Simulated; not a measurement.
# V4Zr2, PBE: a self-consistent calculation at fixed positions

Program: an electronic-structure code (development build), plane waves with its own PAW datasets. The cell is disordered. It was generated, and needn't be a real material.

## Input

Lengths are in Å, energies in eV and positions fractional. Keys for the starting density, mixing and convergence are left out.

```yaml
crystal:
  lattice:
    - [4.717798, -0.180866, 0.101473]
    - [-0.565101, 5.137388, -0.013784]
    - [0.861049, -0.679837, 4.36787]
  atoms:
    - { symbol: V, position: [0.589239, 0.707039, 0.746482] }
    - { symbol: V, position: [0.112051, 0.78914, 0.700309] }
    - { symbol: V, position: [0.881997, 0.662228, 0.215199] }
    - { symbol: V, position: [0.338425, 0.974534, 0.219294] }
    - { symbol: Zr, position: [0.352197, 0.466421, 0.220903] }
    - { symbol: Zr, position: [0.041701, 0.283499, 0.753195] }
kpoints:
  mp_grid: { grid: [4, 4, 4], shift: [0.0, 0.5, 0.0] }
magnetization:
  spin_polarized: false
scf:
  occupations: { method: fermi_dirac }
  lower_state_search: "off"
hamiltonian:
  pseudopotentials: { kind: paw }
  xc: pbe
basis:
  ecutwfc: 420
```

## Result

- Free energy: -20011.7822 eV per cell, -3335.2970 eV per atom (its zero depends on the PAW datasets)
- Energy extrapolated to zero smearing: -20011.6331 eV per cell
- Valence electrons: 76
- k-points at the start of the run: 32
- Spin: not polarised

Electrons near each atom are the smooth valence density's integral over a sphere (radii in Å: V 1.40, Zr 1.40). The spheres may overlap, only waves up to 11 Å⁻¹ are summed, and the values aren't ionic charges.

| Atom | Electrons |
|---|---|
| V 1 | 12.52 |
| V 2 | 12.82 |
| V 3 | 12.60 |
| V 4 | 12.44 |
| Zr 5 | 10.73 |
| Zr 6 | 10.29 |

Long-wave Fourier components of the smooth valence density, as its integral over the cell times exp(-iG·r), in electrons:

| h k l | d, Å | Re | Im |
|---|---|---|---|
| 0 1 0 | 5.057 | -6.09 | 21.5 |
| 1 0 0 | 4.579 | 4.53 | -12.3 |
| 0 0 1 | 4.348 | 2.50 | 0.04 |
| 1 -1 0 | 3.605 | 4.18 | -6.54 |
| 0 1 -1 | 3.565 | 1.68 | -2.15 |
| 1 0 1 | 3.518 | -6.65 | 8.42 |
| 1 1 0 | 3.217 | -7.32 | -8.77 |
| 1 -1 1 | 3.216 | -14.3 | 2.45 |
| 0 1 1 | 3.081 | -4.02 | -0.74 |
| 1 0 -1 | 2.882 | 1.97 | -5.56 |
| 1 1 1 | 2.644 | 3.52 | 7.65 |
| 1 1 -1 | 2.532 | -10.2 | -10.2 |
| 0 2 0 | 2.528 | -9.01 | -0.74 |
| 1 -1 -1 | 2.477 | 13.1 | -2.32 |

This state isn't known to be the ground state.
